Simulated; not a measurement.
# Mn3Gd, PBE +U: a self-consistent calculation at fixed positions

Program: an electronic-structure code (development build), plane waves with its own PAW datasets. The cell is a known structure type with other elements put in, at an estimated volume. It was generated, and needn't be a real material.

## Input

Lengths are in Å, energies in eV and positions fractional. Keys for the starting density, mixing and convergence are left out.

```yaml
crystal:
  lattice:
    - [4.01436275, 0.0, 0.0]
    - [0.0, 4.01436275, 0.0]
    - [0.0, 0.0, 4.01436275]
  atoms:
    - { symbol: Mn, position: [0.0, 0.5, 0.5], spin: 4.5 }
    - { symbol: Mn, position: [0.5, 0.0, 0.5], spin: 4.5 }
    - { symbol: Mn, position: [0.5, 0.5, 0.0], spin: 4.5 }
    - { symbol: Gd, position: [0.0, 0.0, 0.0], spin: 7.0 }
kpoints:
  mp_grid: { grid: [5, 5, 5], shift: [0.5, 0.5, 0.5] }
magnetization:
  spin_polarized: true
scf:
  occupations: { method: fermi_dirac }
hamiltonian:
  pseudopotentials: { kind: paw }
  xc: pbe
  hubbard:
    projectors: atomic
    sites:
      - { species: Gd, l: f, u: 3.99, j: 0.67 }
      - { species: Mn, l: d, u: 5.06, j: 0.76 }
basis:
  ecutwfc: 420
```

## Result

- Free energy: -21020.3667 eV per cell, -5255.0917 eV per atom (its zero depends on the PAW datasets)
- Energy extrapolated to zero smearing: -21020.3266 eV per cell
- Valence electrons: 63
- k-points at the start of the run: 63 (the crystal's symmetry wasn't imposed)
- Spin: collinear
- Total spin moment of the cell: about 3.9 μB

Electrons near each atom are the smooth valence density's integral over a sphere (radii in Å: Mn 1.40, Gd 1.40). The spheres may overlap, only waves up to 11 Å⁻¹ are summed, and the values aren't ionic charges. The spin moments are the program's own, from other spheres that don't overlap.

| Atom | Electrons | Spin moment, μB |
|---|---|---|
| Mn 1 | 14.36 | -3.86 |
| Mn 2 | 14.44 | -3.45 |
| Mn 3 | 14.42 | 3.69 |
| Gd 4 | 16.12 | 7.18 |

Long-wave Fourier components of the smooth valence density, as its integral over the cell times exp(-iG·r), in electrons:

| h k l | d, Å | Re | Im |
|---|---|---|---|
| 0 0 1 | 4.014 | 0.85 | 0.00 |
| 0 1 0 | 4.014 | 0.90 | 0.00 |
| 1 0 0 | 4.014 | 0.83 | 0.00 |
| 0 1 1 | 2.839 | -0.23 | 0.00 |
| 0 1 -1 | 2.839 | -0.23 | 0.00 |
| 1 0 1 | 2.839 | -0.13 | 0.00 |
| 1 0 -1 | 2.839 | -0.13 | 0.00 |
| 1 1 0 | 2.839 | -0.13 | 0.00 |
| 1 -1 0 | 2.839 | -0.13 | 0.00 |
| 1 1 1 | 2.318 | 33.7 | 0.00 |
| 1 1 -1 | 2.318 | 33.7 | 0.00 |
| 1 -1 1 | 2.318 | 33.7 | 0.00 |
| 1 -1 -1 | 2.318 | 33.7 | 0.00 |
| 0 0 2 | 2.007 | 29.3 | 0.00 |

This state isn't known to be the ground state.
